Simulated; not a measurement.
# Pt3S4Rb2, r2SCAN: a self-consistent calculation at fixed positions

Program: an electronic-structure code (development build), plane waves with its own PAW datasets. The cell is a known structure type with other elements put in, then strained and with its atoms displaced. It was generated, and needn't be a real material.

## Input

Lengths are in Å, energies in eV and positions fractional. Keys for the starting density, mixing and convergence are left out.

```yaml
crystal:
  lattice:
    - [-5.338329, 0.000168, 3.140926]
    - [5.338353, -0.000305, 3.140966]
    - [-0.000284, 6.684012, 3.140801]
  atoms:
    - { symbol: Pt, position: [0.032183, 0.017605, 0.999381] }
    - { symbol: S, position: [0.75383, 0.059617, 0.218225] }
    - { symbol: S, position: [0.295237, 0.965814, 0.73544] }
    - { symbol: S, position: [0.971035, 0.333345, 0.75297] }
    - { symbol: S, position: [0.058132, 0.720073, 0.250842] }
    - { symbol: Pt, position: [0.999711, 0.503143, 0.971409] }
    - { symbol: Pt, position: [0.530213, 0.041997, 0.008664] }
    - { symbol: Rb, position: [0.658046, 0.663387, 0.692309] }
    - { symbol: Rb, position: [0.348236, 0.356079, 0.326685] }
kpoints:
  mp_grid: { grid: [4, 4, 3], shift: [0.5, 0.5, 0.5] }
magnetization:
  spin_polarized: false
scf:
  occupations: { method: fermi_dirac, width: 0.0323 }
  lower_state_search: "off"
hamiltonian:
  pseudopotentials: { kind: paw }
  xc: r2scan
basis:
  ecutwfc: 500
```

## Result

- Free energy: -47795.6243 eV per cell, -5310.6249 eV per atom (its zero depends on the PAW datasets)
- Energy extrapolated to zero smearing: -47795.6243 eV per cell
- Valence electrons: 96
- k-points at the start of the run: 24
- Spin: not polarised

Electrons near each atom are the smooth valence density's integral over a sphere (radii in Å: Pt 1.40, S 1.32, Rb 1.40). The spheres may overlap, only waves up to 11 Å⁻¹ are summed, and the values aren't ionic charges.

| Atom | Electrons |
|---|---|
| Pt 1 | 17.11 |
| S 2 | 5.62 |
| S 3 | 5.32 |
| S 4 | 5.66 |
| S 5 | 5.30 |
| Pt 6 | 17.26 |
| Pt 7 | 17.05 |
| Rb 8 | 7.46 |
| Rb 9 | 7.46 |

Long-wave Fourier components of the smooth valence density, as the integral over the cell of the density times exp(-iG·r), in electrons:

| h k l | d, Å | Re | Im |
|---|---|---|---|
| 0 0 1 | 6.684 | 42.7 | 2.52 |
| 1 -1 0 | 5.338 | -11.1 | -2.51 |
| 0 1 0 | 5.018 | 12.4 | -4.88 |
| 1 0 1 | 5.018 | 14.4 | 4.03 |
| 1 0 0 | 5.018 | 14.9 | -0.67 |
| 0 1 1 | 5.018 | 13.6 | -9.40 |
| 1 -1 1 | 4.171 | -17.3 | -3.97 |
| 1 -1 -1 | 4.171 | -18.9 | 0.80 |
| 0 1 -1 | 3.441 | 17.7 | -1.12 |
| 1 0 2 | 3.441 | 16.5 | 5.19 |
| 1 0 -1 | 3.441 | 17.0 | -0.82 |
| 0 1 2 | 3.441 | 17.5 | -13.3 |
| 0 0 2 | 3.342 | 16.7 | 2.12 |
| 1 1 1 | 3.141 | 9.22 | -2.93 |

This state isn't known to be the ground state.
